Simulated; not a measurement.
# S2O4, a composed functional: a self-consistent calculation at fixed positions

Program: an electronic-structure code (development build), plane waves with its own PAW datasets. The cell is a known structure type with other elements put in, at an estimated volume, with no exact symmetry. It was generated, and needn't be a real material.

## Input

Lengths are in Å, energies in eV and positions fractional. Keys for the starting density, mixing and convergence are left out.

```yaml
crystal:
  lattice:
    - [-6.06001908, -0.10326842, 0.09207206]
    - [-0.09709533, -2.91209332, 3.09643901]
    - [0.00396182, 2.90128421, 3.0859814]
  atoms:
    - { symbol: S, position: [0.000278, 0.996987, 0.993051] }
    - { symbol: S, position: [0.487138, 0.498621, 0.521507] }
    - { symbol: O, position: [0.857758, 0.962338, 0.272887] }
    - { symbol: O, position: [0.160104, 0.273682, 0.975616] }
    - { symbol: O, position: [0.631313, 0.480377, 0.76549] }
    - { symbol: O, position: [0.351891, 0.770111, 0.46907] }
kpoints:
  mp_grid: { grid: [3, 4, 4], shift: [0.5, 0.0, 0.5] }
magnetization:
  spin_polarized: false
scf:
  occupations: { method: fermi_dirac }
  lower_state_search: "off"
hamiltonian:
  pseudopotentials: { kind: paw }
  xc: { exchange: rpw86, correlation: pbe }
basis:
  ecutwfc: 420
```

## Result

- Free energy: -4120.5874 eV per cell, -686.7646 eV per atom (its zero depends on the PAW datasets)
- Energy extrapolated to zero smearing: -4120.5873 eV per cell
- Valence electrons: 36
- k-points at the start of the run: 24
- Spin: not polarised

Electrons near each atom are the smooth valence density's integral over a sphere (radii in Å: S 1.32, O 0.95). The spheres may overlap, only waves up to 11 Å⁻¹ are summed, and the values aren't ionic charges.

| Atom | Electrons |
|---|---|
| S 1 | 7.02 |
| S 2 | 8.57 |
| O 3 | 5.79 |
| O 4 | 5.68 |
| O 5 | 6.03 |
| O 6 | 5.96 |

Long-wave Fourier components of the smooth valence density, as its integral over the cell times exp(-iG·r), in electrons:

| h k l | d, Å | Re | Im |
|---|---|---|---|
| 1 0 0 | 6.055 | -0.66 | -1.15 |
| 0 1 0 | 4.239 | -0.24 | 0.59 |
| 0 0 1 | 4.228 | -0.25 | 0.45 |
| 1 1 0 | 3.550 | 10.8 | -3.66 |
| 1 0 -1 | 3.474 | 10.3 | 5.28 |
| 1 0 1 | 3.459 | 10.4 | -5.53 |
| 1 -1 0 | 3.401 | 11.6 | 4.46 |
| 0 1 1 | 3.090 | 5.66 | -17.9 |
| 2 0 0 | 3.028 | 0.35 | 0.54 |
| 0 1 -1 | 2.905 | -0.68 | 0.29 |
| 1 1 1 | 2.787 | -0.57 | 0.86 |
| 1 -1 -1 | 2.719 | 0.52 | -0.90 |
| 1 1 -1 | 2.655 | -12.5 | -0.41 |
| 1 -1 1 | 2.585 | 11.8 | 0.49 |

This state isn't known to be the ground state.
